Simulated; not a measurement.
# U2Si2Au2, PBE: a self-consistent calculation at fixed positions

Program: an electronic-structure code (development build), plane waves with its own PAW datasets. The cell matches entry 7209397 of the Crystallography Open Database, at 1.017 times its volume per atom.

## Input

Lengths are in Å, energies in eV and positions fractional. Keys for the starting density, mixing and convergence are left out.

```yaml
crystal:
  lattice:
    - [2.10939528, 3.65358325, 0.0]
    - [-2.10939528, 3.65358325, 3.99452589]
    - [4.21879057, 0.0, 3.99452589]
  atoms:
    - { symbol: U, position: [0.0, 0.0, 0.0], spin: 2.0 }
    - { symbol: U, position: [0.5, 0.5, 0.5], spin: 2.0 }
    - { symbol: Si, position: [0.25, 0.4167, 0.0833] }
    - { symbol: Si, position: [0.75, 0.9167, 0.5833] }
    - { symbol: Au, position: [0.25, 0.0833, 0.4167] }
    - { symbol: Au, position: [0.75, 0.5833, 0.9167] }
kpoints:
  mp_grid: { grid: [5, 4, 4], shift: [0.5, 0.5, 0.5] }
magnetization:
  spin_polarized: true
scf:
  occupations: { method: fermi_dirac }
hamiltonian:
  pseudopotentials: { kind: paw }
  xc: pbe
basis:
  ecutwfc: 420
```

## Result

- Free energy: -55752.9076 eV per cell, -9292.1513 eV per atom (its zero depends on the PAW datasets)
- Energy extrapolated to zero smearing: -55752.6666 eV per cell
- Valence electrons: 74
- k-points at the start of the run: 26
- Spin: collinear
- Total spin moment of the cell: about 4.9 μB

Electrons near each atom are the smooth valence density's integral over a sphere (radii in Å: U 1.40, Si 1.40, Au 1.40). The spheres may overlap, only waves up to 11 Å⁻¹ are summed, and the values aren't ionic charges. The spin moments are the program's own, from other spheres that don't overlap.

| Atom | Electrons | Spin moment, μB |
|---|---|---|
| U 1 | 10.82 | 2.15 |
| U 2 | 10.82 | 2.15 |
| Si 3 | 3.69 | -0.04 |
| Si 4 | 3.69 | -0.04 |
| Au 5 | 18.20 | 0.00 |
| Au 6 | 18.20 | 0.00 |

Long-wave Fourier components of the smooth valence density, as the integral over the cell of the density times exp(-iG·r), in electrons:

| h k l | d, Å | Re | Im |
|---|---|---|---|
| 0 1 1 | 3.994 | -16.4 | 0.00 |
| 1 1 0 | 3.654 | -0.89 | -20.5 |
| 1 0 1 | 3.654 | -0.89 | 20.5 |
| 0 1 -1 | 3.654 | -0.91 | 20.4 |
| 1 1 2 | 2.696 | 20.2 | -16.9 |
| 1 0 -1 | 2.696 | 20.2 | 16.9 |
| 1 2 1 | 2.696 | 20.2 | 16.9 |
| 1 -1 0 | 2.696 | 20.2 | -16.9 |
| 0 2 0 | 2.696 | 20.2 | -16.9 |
| 0 0 2 | 2.696 | 20.2 | 16.9 |
| 2 1 1 | 2.109 | 20.4 | 0.00 |
| 1 -1 2 | 2.109 | 20.4 | -0.01 |
| 1 2 -1 | 2.109 | 20.4 | 0.01 |
| 0 2 2 | 1.997 | 17.9 | 0.00 |

This state isn't known to be the ground state. An open f shell has many self-consistent states, and a run often ends in a higher one.
